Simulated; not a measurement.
# Y2Ge2K2S8, PBE: a self-consistent calculation at fixed positions

Program: an electronic-structure code (development build), plane waves with its own PAW datasets. The cell is disordered. It was generated, and needn't be a real material.

## Input

Lengths are in Å, energies in eV and positions fractional. Keys for the starting density, mixing and convergence are left out.

```yaml
crystal:
  lattice:
    - [6.871419, 0.416711, -0.538055]
    - [-0.330467, 7.597605, 1.382609]
    - [-0.946576, 1.112983, 7.434604]
  atoms:
    - { symbol: "Y", position: [0.803611, 0.117636, 0.848538] }
    - { symbol: "Y", position: [0.891958, 0.57303, 0.566261] }
    - { symbol: Ge, position: [0.536943, 0.499787, 0.789953] }
    - { symbol: Ge, position: [0.034068, 0.897877, 0.261047] }
    - { symbol: K, position: [0.960012, 0.321994, 0.23636] }
    - { symbol: K, position: [0.461471, 0.530498, 0.261214] }
    - { symbol: S, position: [0.274067, 0.76643, 0.591237] }
    - { symbol: S, position: [0.471084, 0.192041, 0.035936] }
    - { symbol: S, position: [0.381127, 0.106436, 0.350878] }
    - { symbol: S, position: [0.39162, 0.018709, 0.703674] }
    - { symbol: S, position: [0.785947, 0.702583, 0.93034] }
    - { symbol: S, position: [0.196956, 0.255922, 0.751132] }
    - { symbol: S, position: [0.658809, 0.895794, 0.582003] }
    - { symbol: S, position: [0.171802, 0.578392, 0.901757] }
kpoints:
  mp_grid: { grid: [3, 3, 3], shift: [0.5, 0.5, 0.5] }
magnetization:
  spin_polarized: false
scf:
  occupations: { method: fermi_dirac }
  lower_state_search: "off"
hamiltonian:
  pseudopotentials: { kind: paw }
  xc: pbe
basis:
  ecutwfc: 420
```

## Result

- Free energy: -26579.8383 eV per cell, -1898.5599 eV per atom (its zero depends on the PAW datasets)
- Energy extrapolated to zero smearing: -26579.6851 eV per cell
- Valence electrons: 116
- k-points at the start of the run: 14
- Spin: not polarised

Electrons near each atom are the smooth valence density's integral over a sphere (radii in Å: Y 1.40, Ge 1.40, K 1.40, S 1.32). The spheres may overlap, only waves up to 11 Å⁻¹ are summed, and the values aren't ionic charges.

| Atom | Electrons |
|---|---|
| Y 1 | 8.68 |
| Y 2 | 8.78 |
| Ge 3 | 12.62 |
| Ge 4 | 12.59 |
| K 5 | 7.85 |
| K 6 | 7.84 |
| S 7 | 5.20 |
| S 8 | 5.17 |
| S 9 | 5.12 |
| S 10 | 5.17 |
| S 11 | 5.14 |
| S 12 | 5.17 |
| S 13 | 5.17 |
| S 14 | 5.14 |

Long-wave Fourier components of the smooth valence density, as the integral over the cell of the density times exp(-iG·r), in electrons:

| h k l | d, Å | Re | Im |
|---|---|---|---|
| 0 1 0 | 7.291 | -5.67 | 1.94 |
| 0 0 1 | 7.014 | 0.10 | 10.7 |
| 1 0 0 | 6.760 | -0.78 | 1.73 |
| 0 1 1 | 6.183 | -3.45 | -20.8 |
| 1 0 -1 | 5.455 | 5.27 | 20.5 |
| 1 1 0 | 5.141 | 7.97 | 2.48 |
| 1 -1 -1 | 4.863 | 13.9 | 9.16 |
| 1 -1 0 | 4.792 | 10.4 | -8.75 |
| 1 0 1 | 4.436 | -10.5 | -12.4 |
| 0 1 -1 | 4.380 | -3.44 | 0.14 |
| 1 1 1 | 4.312 | 9.75 | 1.26 |
| 1 1 -1 | 3.998 | 7.96 | 15.0 |
| 0 2 1 | 3.790 | 13.5 | -1.26 |
| 0 1 2 | 3.672 | 6.51 | 6.19 |

This state isn't known to be the ground state.
